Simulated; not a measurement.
# TlLa2GaI, a composed functional: a self-consistent calculation at fixed positions

Program: an electronic-structure code (development build), plane waves with its own PAW datasets. The cell is a crystal's, with a point defect. It was generated, and needn't be a real material.

## Input

Lengths are in Å, energies in eV and positions fractional. Keys for the starting density, mixing and convergence are left out.

```yaml
crystal:
  lattice:
    - [4.431703, 0.005252, -0.067804]
    - [-2.211303, 3.800225, 0.108135]
    - [-2.354363, 1.442009, 9.302626]
  atoms:
    - { symbol: Tl, position: [0.158351, 0.870051, 0.482253] }
    - { symbol: La, position: [0.447426, 0.613727, 0.176262] }
    - { symbol: Ga, position: [0.998047, 0.055334, 0.959068] }
    - { symbol: La, position: [0.714938, 0.483966, 0.821619] }
    - { symbol: I, position: [0.833915, 0.21743, 0.486853] }
kpoints:
  mp_grid: { grid: [5, 5, 2], shift: [0.5, 0.0, 0.0] }
magnetization:
  spin_polarized: false
scf:
  occupations: { method: gaussian, width: 0.0375 }
  lower_state_search: "off"
hamiltonian:
  pseudopotentials: { kind: paw }
  xc:
    exchange: { pbe: { weight: 1.0, kappa: 1.134, mu: 0.103 } }
    correlation: pbe
basis:
  ecutwfc: 420
```

## Result

- Free energy: -34633.0204 eV per cell, -6926.6041 eV per atom (its zero depends on the PAW datasets)
- Energy extrapolated to zero smearing: -34633.0189 eV per cell
- Valence electrons: 65
- k-points at the start of the run: 26
- Spin: not polarised

Electrons near each atom are the smooth valence density's integral over a sphere (radii in Å: Tl 1.40, La 1.40, Ga 1.40, I 1.40). The spheres may overlap, only waves up to 11 Å⁻¹ are summed, and the values aren't ionic charges.

| Atom | Electrons |
|---|---|
| Tl 1 | 11.76 |
| La 2 | 8.13 |
| Ga 3 | 12.23 |
| La 4 | 8.29 |
| I 5 | 15.38 |

Long-wave Fourier components of the smooth valence density, as its integral over the cell times exp(-iG·r), in electrons:

| h k l | d, Å | Re | Im |
|---|---|---|---|
| 0 0 1 | 9.236 | -7.09 | 0.62 |
| 0 0 2 | 4.618 | 23.9 | 9.72 |
| 1 -1 -1 | 3.810 | 13.7 | 2.17 |
| 1 0 0 | 3.793 | 14.6 | 6.90 |
| 0 1 0 | 3.746 | 8.30 | -5.83 |
| 0 1 1 | 3.702 | 1.14 | 3.78 |
| 1 0 -1 | 3.701 | 2.83 | -6.45 |
| 1 -1 0 | 3.642 | 2.00 | 2.59 |
| 1 -1 -2 | 3.413 | -9.82 | 2.16 |
| 1 0 1 | 3.344 | -8.20 | 3.00 |
| 0 1 -1 | 3.279 | -5.86 | 2.58 |
| 0 1 2 | 3.192 | 24.1 | -4.19 |
| 1 0 -2 | 3.163 | 24.9 | -7.44 |
| 1 -1 1 | 3.081 | 24.6 | 4.55 |

This state isn't known to be the ground state.
